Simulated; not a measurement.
# Y3Ga3Mg3, PBE: a self-consistent calculation at fixed positions

Program: an electronic-structure code (development build), plane waves with its own PAW datasets. The cell is a slab in vacuum. It was generated, and needn't be a real material.

## Input

Lengths are in Å, energies in eV and positions fractional. Keys for the starting density, mixing and convergence are left out.

```yaml
crystal:
  lattice:
    - [4.52047, 0.0, 0.0]
    - [0.473717, 13.147352, 0.0]
    - [0.0, 0.0, 19.56313485]
  atoms:
    - { symbol: "Y", position: [0.51285, 0.798576, 0.46565234] }
    - { symbol: "Y", position: [0.468901, 0.527905, 0.44009612] }
    - { symbol: "Y", position: [0.503332, 0.072843, 0.45190913] }
    - { symbol: Ga, position: [0.020706, 0.637468, 0.52765567] }
    - { symbol: Ga, position: [0.978237, 0.989465, 0.51852167] }
    - { symbol: Ga, position: [0.571418, 0.312115, 0.53185085] }
    - { symbol: Mg, position: [0.042742, 0.294986, 0.43449069] }
    - { symbol: Mg, position: [0.057694, 0.190359, 0.55750336] }
    - { symbol: Mg, position: [0.072654, 0.454166, 0.56550931] }
kpoints:
  mp_grid: { grid: [4, 2, 1], shift: [0.0, 0.5, 0.0] }
magnetization:
  spin_polarized: false
scf:
  occupations: { method: methfessel_paxton, width: 0.0356 }
  lower_state_search: "off"
hamiltonian:
  pseudopotentials: { kind: paw }
  xc: pbe
efield:
  axis: 3
  dipole_correction: true
  amplitude: -0.095
basis:
  ecutwfc: 420
```

## Result

- Free energy: -28661.4919 eV per cell, -3184.6102 eV per atom (its zero depends on the PAW datasets)
- Energy extrapolated to zero smearing: -28661.4913 eV per cell
- Valence electrons: 102
- k-points at the start of the run: 4
- Spin: not polarised

Electrons near each atom are the smooth valence density's integral over a sphere (radii in Å: Y 1.40, Ga 1.40, Mg 1.40). The spheres may overlap, only waves up to 11 Å⁻¹ are summed, and the values aren't ionic charges.

| Atom | Electrons |
|---|---|
| Y 1 | 8.63 |
| Y 2 | 8.71 |
| Y 3 | 8.81 |
| Ga 4 | 11.85 |
| Ga 5 | 11.88 |
| Ga 6 | 11.88 |
| Mg 7 | 8.80 |
| Mg 8 | 8.88 |
| Mg 9 | 8.85 |

Long-wave Fourier components of the smooth valence density, as its integral over the cell times exp(-iG·r), in electrons:

| h k l | d, Å | Re | Im |
|---|---|---|---|
| 0 0 1 | 19.563 | -96.2 | 0.44 |
| 0 1 0 | 13.147 | -6.61 | -15.2 |
| 0 1 1 | 10.912 | 7.93 | 11.7 |
| 0 1 -1 | 10.912 | 3.01 | 15.6 |
| 0 0 2 | 9.782 | 80.4 | -1.69 |
| 0 1 2 | 7.848 | -7.03 | -5.62 |
| 0 1 -2 | 7.848 | 2.22 | -13.0 |
| 0 2 0 | 6.574 | 1.41 | -3.33 |
| 0 0 3 | 6.521 | -58.6 | 4.04 |
| 0 2 1 | 6.231 | -1.06 | 3.29 |
| 0 2 -1 | 6.231 | -1.48 | 3.26 |
| 0 1 3 | 5.842 | 4.58 | -1.79 |
| 0 1 -3 | 5.842 | -8.00 | 8.34 |
| 0 2 2 | 5.456 | 0.42 | -3.13 |

This state isn't known to be the ground state.
